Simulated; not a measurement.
# S2CrCu, PBE +U: a self-consistent calculation at fixed positions

Program: an electronic-structure code (development build), plane waves with its own PAW datasets. The cell matches entry 1537383 of the Crystallography Open Database, at 1.020 times its volume per atom.

## Input

Lengths are in Å, energies in eV and positions fractional. Keys for the starting density, mixing and convergence are left out.

```yaml
crystal:
  lattice:
    - [1.75773488, 1.01482511, 6.33227513]
    - [-1.75773488, 1.01482511, 6.33227513]
    - [0.0, -2.02966029, 6.33227513]
  atoms:
    - { symbol: S, position: [0.26, 0.26, 0.26] }
    - { symbol: Cr, position: [0.86, 0.86, 0.86], spin: 3, spin_axis: [1.0, 0.0, 0.0] }
    - { symbol: S, position: [0.13, 0.13, 0.13] }
    - { symbol: Cu, position: [0.0, 0.0, 0.0], spin: 1, spin_axis: [-0.5, 0.86602, 0.0] }
kpoints:
  mp_grid: { grid: [6, 6, 6], shift: [0.0, 0.0, 0.0] }
magnetization:
  noncollinear: true
  spin_orbit: false
scf:
  occupations: { method: fermi_dirac }
hamiltonian:
  pseudopotentials: { kind: paw }
  xc: pbe
  hubbard:
    projectors: all-electron-ortho-atomic
    sites:
      - { species: Cr, l: d, u_eff: 4.36 }
      - { species: Cu, l: d, u_eff: 6.18 }
basis:
  ecutwfc: 420
```

## Result

- Free energy: -11804.4831 eV per cell, -2951.1208 eV per atom (its zero depends on the PAW datasets)
- Energy extrapolated to zero smearing: -11804.4692 eV per cell
- Valence electrons: 45
- k-points at the start of the run: 216
- Spin: spinor wavefunctions
- Total spin moment of the cell: about (3.0, 0.0, 0.0) μB

Electrons near each atom are the smooth valence density's integral over a sphere (radii in Å: S 1.32, Cr 1.40, Cu 1.40). The spheres may overlap, only waves up to 11 Å⁻¹ are summed, and the values aren't ionic charges. The spin moments are the program's own, under a smooth weight round each atom that overlaps its neighbours', so an atom can show some of a neighbour's spin and they needn't add up to the total.

| Atom | Electrons | Spin moment (x, y, z), μB |
|---|---|---|
| S 1 | 5.60 | -0.08, 0.00, 0.00 |
| Cr 2 | 13.64 | 3.08, -0.01, 0.00 |
| S 3 | 5.49 | -0.16, 0.00, 0.00 |
| Cu 4 | 18.42 | -0.03, 0.00, 0.00 |

Eigenvalues of the Hubbard occupation matrices (spin and orbital together):

- Cr 2 3d: 0.04 0.08 0.08 0.20 0.20 0.65 0.65 0.97 0.97 0.98
- Cu 4 3d: 0.98 0.98 0.98 0.98 0.99 0.99 0.99 0.99 1.00 1.00

Long-wave Fourier components of the smooth valence density, as its integral over the cell times exp(-iG·r), in electrons:

| h k l | d, Å | Re | Im |
|---|---|---|---|
| 1 1 1 | 6.332 | 3.84 | 7.71 |
| 2 2 2 | 3.166 | 18.0 | -4.30 |
| 0 1 0 | 3.006 | 22.2 | 2.70 |
| 1 0 0 | 3.006 | 22.2 | 2.70 |
| 0 0 1 | 3.006 | 22.2 | 2.70 |
| 0 1 1 | 2.899 | 10.0 | 6.88 |
| 1 0 1 | 2.899 | 10.0 | 6.88 |
| 1 1 0 | 2.899 | 10.0 | 6.88 |
| 1 1 2 | 2.563 | 5.66 | -3.29 |
| 1 2 1 | 2.563 | 5.66 | -3.29 |
| 2 1 1 | 2.563 | 5.66 | -3.29 |
| 1 2 2 | 2.376 | 9.13 | -7.70 |
| 2 1 2 | 2.376 | 9.13 | -7.70 |
| 2 2 1 | 2.376 | 9.13 | -7.70 |

This state isn't known to be the ground state.
